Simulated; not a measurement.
# Si2Se2Zr2, a composed functional: a self-consistent calculation at fixed positions

Program: an electronic-structure code (development build), plane waves with its own PAW datasets. The cell is a known structure type with other elements put in, at an estimated volume. It was generated, and needn't be a real material.

## Input

Lengths are in Å, energies in eV and positions fractional. Keys for the starting density, mixing and convergence are left out.

```yaml
crystal:
  lattice:
    - [3.641394, 0.0, 0.0]
    - [0.0, 3.641394, 0.0]
    - [0.0, 0.0, 8.099418]
  atoms:
    - { symbol: Si, position: [0.0, 0.0, 0.0] }
    - { symbol: Si, position: [0.5, 0.5, 0.0] }
    - { symbol: Se, position: [0.0, 0.5, 0.628] }
    - { symbol: Se, position: [0.5, 0.0, 0.372] }
    - { symbol: Zr, position: [0.0, 0.5, 0.249] }
    - { symbol: Zr, position: [0.5, 0.0, 0.751] }
kpoints:
  mp_grid: { grid: [5, 5, 3], shift: [0.0, 0.0, 0.5] }
magnetization:
  spin_polarized: false
scf:
  occupations: { method: gaussian, width: 0.0348 }
  lower_state_search: "off"
hamiltonian:
  pseudopotentials: { kind: paw }
  xc:
    exchange: { pbe: { weight: 1.0, kappa: 0.995, mu: 0.2118 } }
    correlation: pbe
basis:
  ecutwfc: 420
```

## Result

- Free energy: -20574.7839 eV per cell, -3429.1306 eV per atom (its zero depends on the PAW datasets)
- Energy extrapolated to zero smearing: -20574.7828 eV per cell
- Valence electrons: 64
- k-points at the start of the run: 12
- Spin: not polarised

Electrons near each atom are the smooth valence density's integral over a sphere (radii in Å: Si 1.40, Se 1.40, Zr 1.40). The spheres may overlap, only waves up to 11 Å⁻¹ are summed, and the values aren't ionic charges.

| Atom | Electrons |
|---|---|
| Si 1 | 3.63 |
| Si 2 | 3.63 |
| Se 3 | 15.19 |
| Se 4 | 15.19 |
| Zr 5 | 10.18 |
| Zr 6 | 10.18 |

Long-wave Fourier components of the smooth valence density, as its integral over the cell times exp(-iG·r), in electrons:

| h k l | d, Å | Re | Im |
|---|---|---|---|
| 0 0 1 | 8.099 | -13.9 | 0.00 |
| 0 0 2 | 4.050 | -12.7 | 0.00 |
| 0 1 1 | 3.321 | 0.00 | -3.47 |
| 0 1 -1 | 3.321 | 0.00 | 3.47 |
| 1 0 1 | 3.321 | 0.00 | 3.47 |
| 1 0 -1 | 3.321 | 0.00 | -3.47 |
| 0 1 2 | 2.708 | 0.00 | 20.5 |
| 0 1 -2 | 2.708 | 0.00 | -20.5 |
| 1 0 2 | 2.708 | 0.00 | -20.5 |
| 1 0 -2 | 2.708 | 0.00 | 20.5 |
| 0 0 3 | 2.700 | 16.2 | 0.00 |
| 1 1 0 | 2.575 | -28.0 | 0.00 |
| 1 -1 0 | 2.575 | -28.0 | 0.00 |
| 1 1 1 | 2.454 | 14.0 | 0.00 |

This state isn't known to be the ground state.
